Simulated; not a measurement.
# La3Br3Sn, r2SCAN: a self-consistent calculation at fixed positions

Program: an electronic-structure code (development build), plane waves with its own PAW datasets. The cell is a known structure type with other elements put in, then strained and with its atoms displaced. It was generated, and needn't be a real material.

## Input

Lengths are in Å, energies in eV and positions fractional. Keys for the starting density, mixing and convergence are left out.

```yaml
crystal:
  lattice:
    - [6.287166, -0.014263, 0.055972]
    - [-0.014263, 6.311114, 0.006978]
    - [0.055972, 0.006978, 6.277339]
  atoms:
    - { symbol: La, position: [0.500353, 0.543994, 0.977931] }
    - { symbol: La, position: [0.017962, 0.502584, 0.504025] }
    - { symbol: La, position: [0.507857, 0.010712, 0.526248] }
    - { symbol: Br, position: [0.512611, 0.983766, 0.010235] }
    - { symbol: Br, position: [2.0e-05, 0.481434, 0.010432] }
    - { symbol: Br, position: [0.973757, 0.99999, 0.503204] }
    - { symbol: Sn, position: [0.500854, 0.493643, 0.502992] }
kpoints:
  mp_grid: { grid: [3, 3, 3], shift: [0.5, 0.5, 0.5] }
magnetization:
  spin_polarized: false
scf:
  occupations: { method: fermi_dirac }
  lower_state_search: "off"
hamiltonian:
  pseudopotentials: { kind: paw }
  xc: r2scan
basis:
  ecutwfc: 500
```

## Result

- Free energy: -33222.3036 eV per cell, -4746.0434 eV per atom (its zero depends on the PAW datasets)
- Energy extrapolated to zero smearing: -33222.2474 eV per cell
- Valence electrons: 68
- k-points at the start of the run: 14
- Spin: not polarised

Electrons near each atom are the smooth valence density's integral over a sphere (radii in Å: La 1.40, Br 1.40, Sn 1.40). The spheres may overlap, only waves up to 11 Å⁻¹ are summed, and the values aren't ionic charges.

| Atom | Electrons |
|---|---|
| La 1 | 8.21 |
| La 2 | 8.17 |
| La 3 | 8.19 |
| Br 4 | 6.18 |
| Br 5 | 6.14 |
| Br 6 | 6.15 |
| Sn 7 | 12.52 |

Long-wave Fourier components of the smooth valence density, as its integral over the cell times exp(-iG·r), in electrons:

| h k l | d, Å | Re | Im |
|---|---|---|---|
| 0 1 0 | 6.311 | -14.7 | 1.30 |
| 1 0 0 | 6.286 | -15.1 | 0.97 |
| 0 0 1 | 6.277 | -15.0 | 2.36 |
| 1 0 1 | 4.482 | -0.23 | -2.03 |
| 1 -1 0 | 4.464 | -0.45 | 4.08 |
| 0 1 1 | 4.455 | -0.05 | 2.38 |
| 0 1 -1 | 4.445 | 0.34 | 2.55 |
| 1 1 0 | 4.444 | -0.42 | 0.28 |
| 1 0 -1 | 4.403 | -0.07 | 1.92 |
| 1 -1 1 | 3.657 | -5.66 | 2.41 |
| 1 1 1 | 3.651 | -5.62 | -3.83 |
| 1 -1 -1 | 3.619 | -5.36 | 1.50 |
| 1 1 -1 | 3.603 | -5.65 | -4.68 |
| 0 2 0 | 3.155 | 30.0 | -0.94 |

This state isn't known to be the ground state.
